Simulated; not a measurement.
# Ni2H, a composed functional: a self-consistent calculation at fixed positions

Program: an electronic-structure code (development build), plane waves with its own PAW datasets. The cell is strained, with displaced atoms. It was generated, and needn't be a real material.

## Input

Lengths are in Å, energies in eV and positions fractional. Keys for the starting density, mixing and convergence are left out.

```yaml
crystal:
  lattice:
    - [2.666008, 0.013737, 0.008304]
    - [-1.321107, 2.279218, 0.010217]
    - [0.013517, 0.027009, 4.311363]
  atoms:
    - { symbol: Ni, position: [0.701049, 0.350319, 0.810153] }
    - { symbol: Ni, position: [0.204107, 0.590612, 0.237718] }
    - { symbol: H, position: [0.896694, 0.969896, 0.050616] }
kpoints:
  mp_grid: { grid: [8, 8, 4], shift: [0.5, 0.5, 0.5] }
magnetization:
  spin_polarized: false
scf:
  occupations: { method: fermi_dirac }
  lower_state_search: "off"
hamiltonian:
  pseudopotentials: { kind: paw }
  xc: { exchange: r2scan, correlation: pbesol }
basis:
  ecutwfc: 500
```

## Result

- Free energy: -11714.7318 eV per cell, -3904.9106 eV per atom (its zero depends on the PAW datasets)
- Energy extrapolated to zero smearing: -11714.6695 eV per cell
- Valence electrons: 37
- k-points at the start of the run: 128
- Spin: not polarised

Electrons near each atom are the smooth valence density's integral over a sphere (radii in Å: Ni 1.38, H 0.66). The spheres may overlap, only waves up to 11 Å⁻¹ are summed, and the values aren't ionic charges.

| Atom | Electrons |
|---|---|
| Ni 1 | 17.92 |
| Ni 2 | 18.03 |
| H 3 | 0.77 |

Long-wave Fourier components of the smooth valence density, as its integral over the cell times exp(-iG·r), in electrons:

| h k l | d, Å | Re | Im |
|---|---|---|---|
| 0 0 1 | 4.311 | 7.69 | -1.30 |
| 1 0 0 | 2.313 | 0.22 | 0.25 |
| 1 -1 0 | 2.293 | -15.3 | -1.54 |
| 0 1 0 | 2.286 | -16.2 | -3.04 |
| 0 0 2 | 2.155 | -18.7 | 5.63 |
| 1 0 1 | 2.048 | -20.3 | -2.93 |
| 0 1 1 | 2.030 | 11.1 | 0.32 |
| 1 0 -1 | 2.029 | 18.9 | 9.31 |
| 1 -1 -1 | 2.025 | -17.5 | -4.47 |
| 1 -1 1 | 2.023 | 12.3 | -0.40 |
| 0 1 -1 | 2.009 | -16.2 | -5.59 |
| 1 0 2 | 1.586 | -6.98 | 0.02 |
| 0 1 2 | 1.578 | 16.2 | -1.97 |
| 1 -1 -2 | 1.571 | 4.45 | 2.15 |

This state isn't known to be the ground state.
